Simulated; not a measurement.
# Co2P4, r2SCAN: a self-consistent calculation at fixed positions

Program: an electronic-structure code (development build), plane waves with its own PAW datasets. The cell is a known structure type with other elements put in, at an estimated volume. It was generated, and needn't be a real material.

## Input

Lengths are in Å, energies in eV and positions fractional. Keys for the starting density, mixing and convergence are left out.

```yaml
crystal:
  lattice:
    - [5.19823647, 0.0, 0.0]
    - [0.0, 5.19823647, 0.0]
    - [0.0, 0.0, 3.44752936]
  atoms:
    - { symbol: Co, position: [0.0, 0.0, 0.0] }
    - { symbol: Co, position: [0.5, 0.5, 0.5] }
    - { symbol: P, position: [0.3012, 0.3012, 0.0] }
    - { symbol: P, position: [0.1988, 0.8012, 0.5] }
    - { symbol: P, position: [0.6988, 0.6988, 0.0] }
    - { symbol: P, position: [0.8012, 0.1988, 0.5] }
kpoints:
  mp_grid: { grid: [4, 4, 5], shift: [0.0, 0.0, 0.5] }
magnetization:
  spin_polarized: false
scf:
  occupations: { method: fermi_dirac }
  lower_state_search: "off"
hamiltonian:
  pseudopotentials: { kind: paw }
  xc: r2scan
basis:
  ecutwfc: 500
```

## Result

- Free energy: -13299.6314 eV per cell, -2216.6052 eV per atom (its zero depends on the PAW datasets)
- Energy extrapolated to zero smearing: -13299.5705 eV per cell
- Valence electrons: 54
- k-points at the start of the run: 18
- Spin: not polarised

Electrons near each atom are the smooth valence density's integral over a sphere (radii in Å: Co 1.39, P 1.39). The spheres may overlap, only waves up to 11 Å⁻¹ are summed, and the values aren't ionic charges.

| Atom | Electrons |
|---|---|
| Co 1 | 17.53 |
| Co 2 | 17.53 |
| P 3 | 4.51 |
| P 4 | 4.51 |
| P 5 | 4.51 |
| P 6 | 4.51 |

Long-wave Fourier components of the smooth valence density, as its integral over the cell times exp(-iG·r), in electrons:

| h k l | d, Å | Re | Im |
|---|---|---|---|
| 1 1 0 | 3.676 | 28.6 | 0.00 |
| 1 -1 0 | 3.676 | 28.6 | 0.00 |
| 0 1 1 | 2.873 | 22.8 | 0.00 |
| 0 1 -1 | 2.873 | 22.8 | 0.00 |
| 1 0 1 | 2.873 | 22.8 | 0.00 |
| 1 0 -1 | 2.873 | 22.8 | 0.00 |
| 0 2 0 | 2.599 | 19.5 | 0.00 |
| 2 0 0 | 2.599 | 19.5 | 0.00 |
| 1 1 1 | 2.515 | -3.67 | 0.00 |
| 1 1 -1 | 2.515 | -3.67 | 0.00 |
| 1 -1 1 | 2.515 | 3.67 | 0.00 |
| 1 -1 -1 | 2.515 | 3.67 | 0.00 |
| 1 2 0 | 2.325 | 1.75 | 0.00 |
| 1 -2 0 | 2.325 | -1.75 | 0.00 |

This state isn't known to be the ground state.
